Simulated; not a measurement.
# Zn12Ge6La4, PBE: a self-consistent calculation at fixed positions

Program: an electronic-structure code (development build), plane waves with its own PAW datasets. The cell is a crystal's, with a point defect. It was generated, and needn't be a real material.

## Input

Lengths are in Å, energies in eV and positions fractional. Keys for the starting density, mixing and convergence are left out.

```yaml
crystal:
  lattice:
    - [7.929625, 0.169975, 0.016289]
    - [-3.81761, 6.801349, 0.008272]
    - [0.017536, 0.020408, 8.303424]
  atoms:
    - { symbol: Zn, position: [0.200761, 0.980865, 0.986961] }
    - { symbol: Zn, position: [0.174922, 0.007268, 0.506991] }
    - { symbol: Zn, position: [0.811059, 0.782041, 0.969922] }
    - { symbol: Zn, position: [0.799835, 0.782507, 0.490417] }
    - { symbol: Zn, position: [0.005511, 0.192314, 0.978504] }
    - { symbol: Zn, position: [0.99245, 0.171588, 0.518005] }
    - { symbol: Ge, position: [0.356631, 0.995308, 0.246731] }
    - { symbol: Ge, position: [0.369304, 0.987737, 0.76374] }
    - { symbol: Ge, position: [0.611226, 0.628605, 0.263138] }
    - { symbol: Ge, position: [0.628362, 0.637682, 0.732827] }
    - { symbol: Ge, position: [0.99134, 0.380224, 0.224158] }
    - { symbol: Zn, position: [0.016989, 0.370708, 0.773922] }
    - { symbol: La, position: [0.326597, 0.678349, 0.990752] }
    - { symbol: La, position: [0.351447, 0.675278, 0.505926] }
    - { symbol: La, position: [0.670878, 0.329681, 0.992546] }
    - { symbol: La, position: [0.658873, 0.308585, 0.500053] }
    - { symbol: Ge, position: [0.708173, 0.988938, 0.254457] }
    - { symbol: Zn, position: [0.695227, 0.012173, 0.739281] }
    - { symbol: Zn, position: [0.30639, 0.282657, 0.257413] }
    - { symbol: Zn, position: [0.301047, 0.296238, 0.783342] }
    - { symbol: Zn, position: [0.990992, 0.728987, 0.243825] }
    - { symbol: Zn, position: [0.970909, 0.721623, 0.754684] }
kpoints:
  mp_grid: { grid: [3, 3, 2], shift: [0.0, 0.0, 0.5] }
magnetization:
  spin_polarized: false
scf:
  occupations: { method: fermi_dirac, width: 0.0149 }
  lower_state_search: "off"
hamiltonian:
  pseudopotentials: { kind: paw }
  xc: pbe
basis:
  ecutwfc: 420
```

## Result

- Free energy: -90604.6608 eV per cell, -4118.3937 eV per atom (its zero depends on the PAW datasets)
- Energy extrapolated to zero smearing: -90604.6568 eV per cell
- Valence electrons: 272
- k-points at the start of the run: 9
- Spin: not polarised

Electrons near each atom are the smooth valence density's integral over a sphere (radii in Å: Zn 1.40, Ge 1.40, La 1.40). The spheres may overlap, only waves up to 11 Å⁻¹ are summed, and the values aren't ionic charges.

| Atom | Electrons |
|---|---|
| Zn 1 | 11.51 |
| Zn 2 | 11.34 |
| Zn 3 | 11.35 |
| Zn 4 | 11.51 |
| Zn 5 | 11.45 |
| Zn 6 | 11.29 |
| Ge 7 | 13.08 |
| Ge 8 | 13.20 |
| Ge 9 | 13.09 |
| Ge 10 | 13.18 |
| Ge 11 | 12.88 |
| Zn 12 | 11.52 |
| La 13 | 8.21 |
| La 14 | 8.21 |
| La 15 | 8.19 |
| La 16 | 8.17 |
| Ge 17 | 12.78 |
| Zn 18 | 11.26 |
| Zn 19 | 11.20 |
| Zn 20 | 11.22 |
| Zn 21 | 11.14 |
| Zn 22 | 11.26 |

Long-wave Fourier components of the smooth valence density, as its integral over the cell times exp(-iG·r), in electrons:

| h k l | d, Å | Re | Im |
|---|---|---|---|
| 0 0 1 | 8.303 | 3.96 | 3.08 |
| 1 0 0 | 6.998 | 15.7 | 2.93 |
| 0 1 0 | 6.881 | 26.9 | 6.28 |
| 1 -1 0 | 6.744 | 24.9 | -3.69 |
| 1 0 1 | 5.367 | 6.37 | -5.91 |
| 1 0 -1 | 5.335 | 4.48 | -8.91 |
| 0 1 1 | 5.311 | -3.33 | -2.17 |
| 0 1 -1 | 5.286 | -3.81 | -4.76 |
| 1 -1 1 | 5.237 | -9.52 | -0.14 |
| 1 -1 -1 | 5.232 | -7.40 | -5.70 |
| 0 0 2 | 4.152 | -42.1 | 11.0 |
| 1 1 0 | 4.046 | -33.3 | -30.4 |
| 2 -1 0 | 3.962 | -30.2 | 23.6 |
| 1 -2 0 | 3.899 | -40.3 | -34.6 |

This state isn't known to be the ground state.
